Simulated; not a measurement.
# InSe4Cd, r2SCAN: a self-consistent calculation at fixed positions

Program: an electronic-structure code (development build), plane waves with its own PAW datasets. The cell is a known structure type with other elements put in, at an estimated volume. It was generated, and needn't be a real material.

## Input

Lengths are in Å, energies in eV and positions fractional. Keys for the starting density, mixing and convergence are left out.

```yaml
crystal:
  lattice:
    - [0.0, 0.0, 4.547088]
    - [6.027779, -6.027779, 2.273544]
    - [6.027779, 6.027779, -2.273544]
  atoms:
    - { symbol: In, position: [0.0, 0.0, 0.0] }
    - { symbol: Se, position: [0.424, 0.014, 0.282] }
    - { symbol: Se, position: [0.562, 0.282, 0.986] }
    - { symbol: Se, position: [0.156, 0.986, 0.718] }
    - { symbol: Se, position: [0.858, 0.718, 0.014] }
    - { symbol: Cd, position: [0.75, 0.5, 0.5] }
kpoints:
  mp_grid: { grid: [4, 2, 2], shift: [0.0, 0.0, 0.0] }
magnetization:
  spin_polarized: false
scf:
  occupations: { method: fermi_dirac, width: 0.0236 }
  lower_state_search: "off"
hamiltonian:
  pseudopotentials: { kind: paw }
  xc: r2scan
basis:
  ecutwfc: 500
```

## Result

- Free energy: -35786.6393 eV per cell, -5964.4399 eV per atom (its zero depends on the PAW datasets)
- Energy extrapolated to zero smearing: -35786.6109 eV per cell
- Valence electrons: 97
- k-points at the start of the run: 12
- Spin: not polarised

Electrons near each atom are the smooth valence density's integral over a sphere (radii in Å: In 1.40, Se 1.40, Cd 1.40). The spheres may overlap, only waves up to 11 Å⁻¹ are summed, and the values aren't ionic charges.

| Atom | Electrons |
|---|---|
| In 1 | 11.25 |
| Se 2 | 14.62 |
| Se 3 | 14.62 |
| Se 4 | 14.62 |
| Se 5 | 14.62 |
| Cd 6 | 18.49 |

Long-wave Fourier components of the smooth valence density, as its integral over the cell times exp(-iG·r), in electrons:

| h k l | d, Å | Re | Im |
|---|---|---|---|
| 0 0 1 | 8.525 | 17.2 | 0.00 |
| 0 1 0 | 8.525 | 17.2 | 0.00 |
| 0 1 -1 | 6.028 | 17.3 | 0.00 |
| 0 1 1 | 6.028 | 17.3 | 0.00 |
| 0 0 2 | 4.262 | 27.2 | 0.00 |
| 0 2 0 | 4.262 | 27.2 | 0.00 |
| 1 0 0 | 4.255 | 1.37 | 14.4 |
| 1 0 -1 | 4.255 | 1.36 | -14.4 |
| 1 1 0 | 4.255 | 1.37 | -14.4 |
| 1 1 -1 | 4.255 | 1.37 | 14.4 |
| 0 1 -2 | 3.812 | -39.0 | 0.00 |
| 0 1 2 | 3.812 | -28.9 | 0.00 |
| 0 2 1 | 3.812 | -39.0 | 0.00 |
| 0 2 -1 | 3.812 | -28.9 | 0.00 |

This state isn't known to be the ground state.
